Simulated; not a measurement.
# P2I4, a composed functional: a self-consistent calculation at fixed positions

Program: an electronic-structure code (development build), plane waves with its own PAW datasets. The cell is strained, with displaced atoms. It was generated, and needn't be a real material.

## Input

Lengths are in Å, energies in eV and positions fractional. Keys for the starting density, mixing and convergence are left out.

```yaml
crystal:
  lattice:
    - [4.532232, -0.017208, 0.050794]
    - [0.996299, 7.311769, -0.009079]
    - [2.152163, 0.9137, 7.231672]
  atoms:
    - { symbol: P, position: [0.615757, 0.160974, 0.96599] }
    - { symbol: P, position: [0.380025, 0.841638, 0.018607] }
    - { symbol: I, position: [0.459752, 0.243626, 0.651573] }
    - { symbol: I, position: [0.55837, 0.764392, 0.333932] }
    - { symbol: I, position: [0.146207, 0.325286, 0.21055] }
    - { symbol: I, position: [0.783943, 0.687819, 0.816845] }
kpoints:
  mp_grid: { grid: [3, 2, 2], shift: [0, 0, 0] }
magnetization:
  spin_polarized: false
scf:
  occupations: { method: fermi_dirac }
hamiltonian:
  pseudopotentials: { kind: paw }
  xc: { preset: r2scan0, exx: 0.277 }
basis:
  ecutwfc: 500
```

## Result

The hybrid ran on the mesh above. Its free energy and density were then corrected to a 4×3×3 mesh, by adding the change that an r2SCAN run showed between the two meshes.

- Free energy: -31629.5990 eV per cell, -5271.5998 eV per atom (its zero depends on the PAW datasets)
- Valence electrons: 78
- k-points at the start of the run: 8
- Spin: not polarised

Electrons near each atom are the smooth valence density's integral over a sphere (radii in Å: P 1.39, I 1.40). The spheres may overlap, only waves up to 11 Å⁻¹ are summed, and the values aren't ionic charges.

| Atom | Electrons |
|---|---|
| P 1 | 3.96 |
| P 2 | 4.23 |
| I 3 | 15.01 |
| I 4 | 15.02 |
| I 5 | 15.00 |
| I 6 | 15.15 |

Long-wave Fourier components of the smooth valence density, as its integral over the cell times exp(-iG·r), in electrons:

| h k l | d, Å | Re | Im |
|---|---|---|---|
| 0 1 0 | 7.259 | -6.37 | 0.42 |
| 0 0 1 | 7.210 | 1.40 | -1.31 |
| 0 1 1 | 5.466 | -0.54 | 4.24 |
| 0 1 -1 | 4.824 | -1.82 | 2.39 |
| 1 0 0 | 4.315 | -18.1 | 3.62 |
| 1 0 1 | 4.263 | -3.11 | -2.99 |
| 1 1 1 | 3.969 | -22.4 | -0.21 |
| 1 1 0 | 3.866 | -31.7 | -3.59 |
| 0 2 0 | 3.630 | -40.0 | 2.47 |
| 0 0 2 | 3.605 | -23.2 | 2.64 |
| 1 -1 0 | 3.570 | 15.8 | 3.66 |
| 1 -1 1 | 3.440 | 32.1 | 3.56 |
| 0 2 1 | 3.417 | 24.4 | -1.97 |
| 0 1 2 | 3.401 | -22.7 | 0.08 |

This state isn't known to be the ground state.
